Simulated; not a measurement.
# F6KPd, a composed functional: a self-consistent calculation at fixed positions

Program: an electronic-structure code (development build), plane waves with its own PAW datasets. The cell is a known structure type with other elements put in, at an estimated volume. It was generated, and needn't be a real material.

## Input

Lengths are in Å, energies in eV and positions fractional. Keys for the starting density, mixing and convergence are left out.

```yaml
crystal:
  lattice:
    - [5.325135, 0.0, 0.0]
    - [-2.662567, 4.611703, 0.0]
    - [-2.662567, 1.537234, 5.028133]
  atoms:
    - { symbol: F, position: [0.25, 0.083, 0.751] }
    - { symbol: F, position: [0.917, 0.416, 0.751] }
    - { symbol: F, position: [0.584, 0.75, 0.751] }
    - { symbol: F, position: [0.75, 0.917, 0.249] }
    - { symbol: F, position: [0.083, 0.584, 0.249] }
    - { symbol: F, position: [0.416, 0.25, 0.249] }
    - { symbol: K, position: [0.5, 0.5, 0.5] }
    - { symbol: Pd, position: [0.0, 0.0, 0.0] }
kpoints:
  mp_grid: { grid: [4, 4, 4], shift: [0.0, 0.0, 0.0] }
magnetization:
  spin_polarized: false
scf:
  occupations: { method: fermi_dirac }
  lower_state_search: "off"
hamiltonian:
  pseudopotentials: { kind: paw }
  xc: { exchange: r2scan, correlation: pbe }
basis:
  ecutwfc: 500
```

## Result

- Free energy: -13377.3340 eV per cell, -1672.1668 eV per atom (its zero depends on the PAW datasets)
- Energy extrapolated to zero smearing: -13377.2004 eV per cell
- Valence electrons: 69
- k-points at the start of the run: 14
- Spin: not polarised

Electrons near each atom are the smooth valence density's integral over a sphere (radii in Å: F 0.96, K 1.40, Pd 1.40). The spheres may overlap, only waves up to 11 Å⁻¹ are summed, and the values aren't ionic charges.

| Atom | Electrons |
|---|---|
| F 1 | 6.57 |
| F 2 | 6.57 |
| F 3 | 6.57 |
| F 4 | 6.57 |
| F 5 | 6.57 |
| F 6 | 6.57 |
| K 7 | 8.32 |
| Pd 8 | 16.61 |

Long-wave Fourier components of the smooth valence density, as its integral over the cell times exp(-iG·r), in electrons:

| h k l | d, Å | Re | Im |
|---|---|---|---|
| 0 0 1 | 5.028 | 7.95 | 0.00 |
| 1 -1 -1 | 4.410 | 7.41 | 0.00 |
| 1 0 0 | 4.410 | 7.41 | 0.00 |
| 0 1 0 | 4.410 | 7.41 | 0.00 |
| 1 0 -1 | 3.934 | 19.5 | 0.00 |
| 1 -1 0 | 3.934 | 19.5 | 0.00 |
| 0 1 1 | 3.934 | 19.5 | 0.00 |
| 1 0 1 | 2.919 | 15.9 | 0.00 |
| 1 -1 -2 | 2.919 | 15.9 | 0.00 |
| 0 1 -1 | 2.919 | 15.9 | 0.00 |
| 2 -1 -1 | 2.663 | -0.35 | 0.00 |
| 1 1 0 | 2.663 | -0.35 | 0.00 |
| 1 -2 -1 | 2.663 | -0.35 | 0.00 |
| 0 1 2 | 2.525 | 5.45 | 0.00 |

This state isn't known to be the ground state.
